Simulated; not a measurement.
# Pb3Dy, a composed functional: a self-consistent calculation at fixed positions

Program: an electronic-structure code (development build), plane waves with its own PAW datasets. The cell is a known structure type with other elements put in, at an estimated volume. It was generated, and needn't be a real material.

## Input

Lengths are in Å, energies in eV and positions fractional. Keys for the starting density, mixing and convergence are left out.

```yaml
crystal:
  lattice:
    - [4.881416, 0.0, 0.0]
    - [0.0, 4.881416, 0.0]
    - [0.0, 0.0, 4.881416]
  atoms:
    - { symbol: Pb, position: [0.0, 0.5, 0.5] }
    - { symbol: Pb, position: [0.5, 0.0, 0.5] }
    - { symbol: Pb, position: [0.5, 0.5, 0.0] }
    - { symbol: Dy, position: [0.0, 0.0, 0.0], spin: 5.0 }
kpoints:
  mp_grid: { grid: [2, 2, 2], shift: [0, 0, 0] }
magnetization:
  spin_polarized: true
scf:
  occupations: { method: fermi_dirac }
hamiltonian:
  pseudopotentials: { kind: paw }
  xc: { preset: r2scan0, exx: 0.127 }
basis:
  ecutwfc: 500
```

## Result

The hybrid ran on the mesh above. Its free energy and density were then corrected to a 4×4×4 mesh, by adding the change that an r2SCAN run showed between the two meshes.

- Free energy: -46376.5218 eV per cell, -11594.1304 eV per atom (its zero depends on the PAW datasets)
- Valence electrons: 62
- Spin: collinear
- Total spin moment of the cell: about 4.6 μB

Electrons near each atom are the smooth valence density's integral over a sphere (radii in Å: Pb 1.40, Dy 1.40). The spheres may overlap, only waves up to 11 Å⁻¹ are summed, and the values aren't ionic charges. The spin moments are the program's own, from other spheres that don't overlap.

| Atom | Electrons | Spin moment, μB |
|---|---|---|
| Pb 1 | 12.06 | 0.07 |
| Pb 2 | 12.05 | -0.20 |
| Pb 3 | 12.05 | -0.20 |
| Dy 4 | 17.63 | 4.81 |

Long-wave Fourier components of the smooth valence density, as its integral over the cell times exp(-iG·r), in electrons:

| h k l | d, Å | Re | Im |
|---|---|---|---|
| 0 0 1 | 4.881 | 5.39 | 0.00 |
| 0 1 0 | 4.881 | 5.39 | 0.00 |
| 1 0 0 | 4.881 | 5.37 | 0.00 |
| 0 1 1 | 3.452 | 5.11 | 0.00 |
| 0 1 -1 | 3.452 | 5.04 | 0.00 |
| 1 0 1 | 3.452 | 5.02 | 0.00 |
| 1 0 -1 | 3.452 | 5.02 | 0.00 |
| 1 1 0 | 3.452 | 5.02 | 0.00 |
| 1 -1 0 | 3.452 | 5.02 | 0.00 |
| 1 1 1 | 2.818 | 32.9 | 0.00 |
| 1 1 -1 | 2.818 | 32.9 | 0.00 |
| 1 -1 1 | 2.818 | 32.9 | 0.00 |
| 1 -1 -1 | 2.818 | 32.9 | 0.00 |
| 0 0 2 | 2.441 | 28.0 | 0.00 |

This state isn't known to be the ground state. A hybrid can settle in a wrong state on a partly filled d or f shell, so these values are doubtful.
